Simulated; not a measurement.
# SrNiHFe, a composed functional: a self-consistent calculation at fixed positions

Program: an electronic-structure code (development build), plane waves with its own PAW datasets. The cell is a known structure type with other elements put in, at an estimated volume. It was generated, and needn't be a real material.

## Input

Lengths are in Å, energies in eV and positions fractional. Keys for the starting density, mixing and convergence are left out.

```yaml
crystal:
  lattice:
    - [4.02195382, 0.0, 0.0]
    - [-2.01097741, 3.48311822, 0.0]
    - [0.0, 0.0, 4.65742397]
  atoms:
    - { symbol: Sr, position: [0.0, 0.0, 0.0] }
    - { symbol: Ni, position: [0.3333, 0.6667, 0.4521] }
    - { symbol: H, position: [0.6667, 0.3333, 0.9366] }
    - { symbol: Fe, position: [0.6667, 0.3333, 0.6006] }
kpoints:
  mp_grid: { grid: [5, 5, 4], shift: [0.0, 0.0, 0.5] }
magnetization:
  spin_polarized: false
scf:
  occupations: { method: gaussian, width: 0.0153 }
  lower_state_search: "off"
hamiltonian:
  pseudopotentials: { kind: paw }
  xc: { exchange: { slater: 0.76, b88: 0.24 }, correlation: vwn5 }
basis:
  ecutwfc: 420
```

## Result

- Free energy: -13738.6611 eV per cell, -3434.6653 eV per atom (its zero depends on the PAW datasets)
- Energy extrapolated to zero smearing: -13738.6598 eV per cell
- Valence electrons: 45
- k-points at the start of the run: 30
- Spin: not polarised

Electrons near each atom are the smooth valence density's integral over a sphere (radii in Å: Sr 1.40, Ni 1.38, H 0.66, Fe 1.40). The spheres may overlap, only waves up to 11 Å⁻¹ are summed, and the values aren't ionic charges.

| Atom | Electrons |
|---|---|
| Sr 1 | 8.15 |
| Ni 2 | 17.51 |
| H 3 | 0.72 |
| Fe 4 | 15.74 |

Long-wave Fourier components of the smooth valence density, as its integral over the cell times exp(-iG·r), in electrons:

| h k l | d, Å | Re | Im |
|---|---|---|---|
| 0 0 1 | 4.657 | -18.6 | 3.81 |
| 0 1 0 | 3.483 | -8.35 | 1.20 |
| 1 0 0 | 3.483 | -8.35 | -1.20 |
| 1 -1 0 | 3.483 | -8.36 | 1.20 |
| 0 1 1 | 2.789 | 23.8 | -5.23 |
| 0 1 -1 | 2.789 | 5.35 | -2.30 |
| 1 0 1 | 2.789 | 5.35 | 2.30 |
| 1 0 -1 | 2.789 | 23.8 | 5.23 |
| 1 -1 1 | 2.789 | 23.8 | -5.23 |
| 1 -1 -1 | 2.789 | 5.36 | -2.30 |
| 0 0 2 | 2.329 | 16.1 | -2.08 |
| 1 1 0 | 2.011 | 21.8 | 0.00 |
| 1 -2 0 | 2.011 | 21.8 | 0.00 |
| 2 -1 0 | 2.011 | 21.8 | 0.00 |

This state isn't known to be the ground state.
